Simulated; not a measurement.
# Ni5Yb, PBE +U: a self-consistent calculation at fixed positions

Program: an electronic-structure code (development build), plane waves with its own PAW datasets. The cell is strained, with displaced atoms. It was generated, and needn't be a real material.

## Input

Lengths are in Å, energies in eV and positions fractional. Keys for the starting density, mixing and convergence are left out.

```yaml
crystal:
  lattice:
    - [4.91848, 0.051893, 0.014615]
    - [-2.414299, 4.198222, 0.0296]
    - [0.01197, 0.034905, 3.957932]
  atoms:
    - { symbol: Ni, position: [0.491688, 0.989711, 0.506891], spin: 2.0 }
    - { symbol: Ni, position: [0.477488, 0.494085, 0.500703], spin: 2.0 }
    - { symbol: Ni, position: [0.990742, 0.487172, 0.507456], spin: 2.0 }
    - { symbol: Yb, position: [0.998396, 0.992532, 0.003232], spin: 1.0 }
    - { symbol: Ni, position: [0.306845, 0.639762, 0.021302], spin: 2.0 }
    - { symbol: Ni, position: [0.658778, 0.343224, 0.98114], spin: 2.0 }
kpoints:
  mp_grid: { grid: [4, 4, 5], shift: [0.5, 0.0, 0.0] }
magnetization:
  spin_polarized: true
scf:
  occupations: { method: fermi_dirac }
hamiltonian:
  pseudopotentials: { kind: paw }
  xc: pbe
  hubbard:
    projectors: atomic
    sites:
      - { species: Ni, l: d, u_eff: 2.43 }
      - { species: Yb, l: f, u_eff: 5.7 }
basis:
  ecutwfc: 420
```

## Result

- Free energy: -42989.1157 eV per cell, -7164.8526 eV per atom (its zero depends on the PAW datasets)
- Energy extrapolated to zero smearing: -42989.0345 eV per cell
- Valence electrons: 114
- k-points at the start of the run: 40
- Spin: collinear
- Total spin moment of the cell: about 2.1 μB

Electrons near each atom are the smooth valence density's integral over a sphere (radii in Å: Ni 1.38, Yb 1.40). The spheres may overlap, only waves up to 11 Å⁻¹ are summed, and the values aren't ionic charges. The spin moments are the program's own, from other spheres that don't overlap.

| Atom | Electrons | Spin moment, μB |
|---|---|---|
| Ni 1 | 17.85 | 0.54 |
| Ni 2 | 17.94 | 0.52 |
| Ni 3 | 17.92 | 0.48 |
| Yb 4 | 22.23 | 0.00 |
| Ni 5 | 17.93 | 0.43 |
| Ni 6 | 17.87 | 0.42 |

Long-wave Fourier components of the smooth valence density, as its integral over the cell times exp(-iG·r), in electrons:

| h k l | d, Å | Re | Im |
|---|---|---|---|
| 1 0 0 | 4.289 | -9.78 | -3.42 |
| 0 1 0 | 4.223 | -14.6 | -0.90 |
| 1 -1 0 | 4.211 | -10.1 | 0.68 |
| 0 0 1 | 3.957 | 3.59 | 0.82 |
| 1 0 1 | 2.929 | 14.7 | 0.14 |
| 0 1 1 | 2.913 | 16.5 | 0.43 |
| 1 -1 -1 | 2.889 | 14.7 | -1.92 |
| 1 0 -1 | 2.889 | 20.6 | 1.29 |
| 1 -1 1 | 2.878 | 20.6 | -4.35 |
| 0 1 -1 | 2.863 | 10.9 | 0.76 |
| 1 1 0 | 2.466 | 25.9 | 3.74 |
| 2 -1 0 | 2.459 | 26.6 | 0.64 |
| 1 -2 0 | 2.421 | 25.9 | -2.29 |
| 2 0 0 | 2.145 | 32.5 | 2.95 |

This state isn't known to be the ground state.
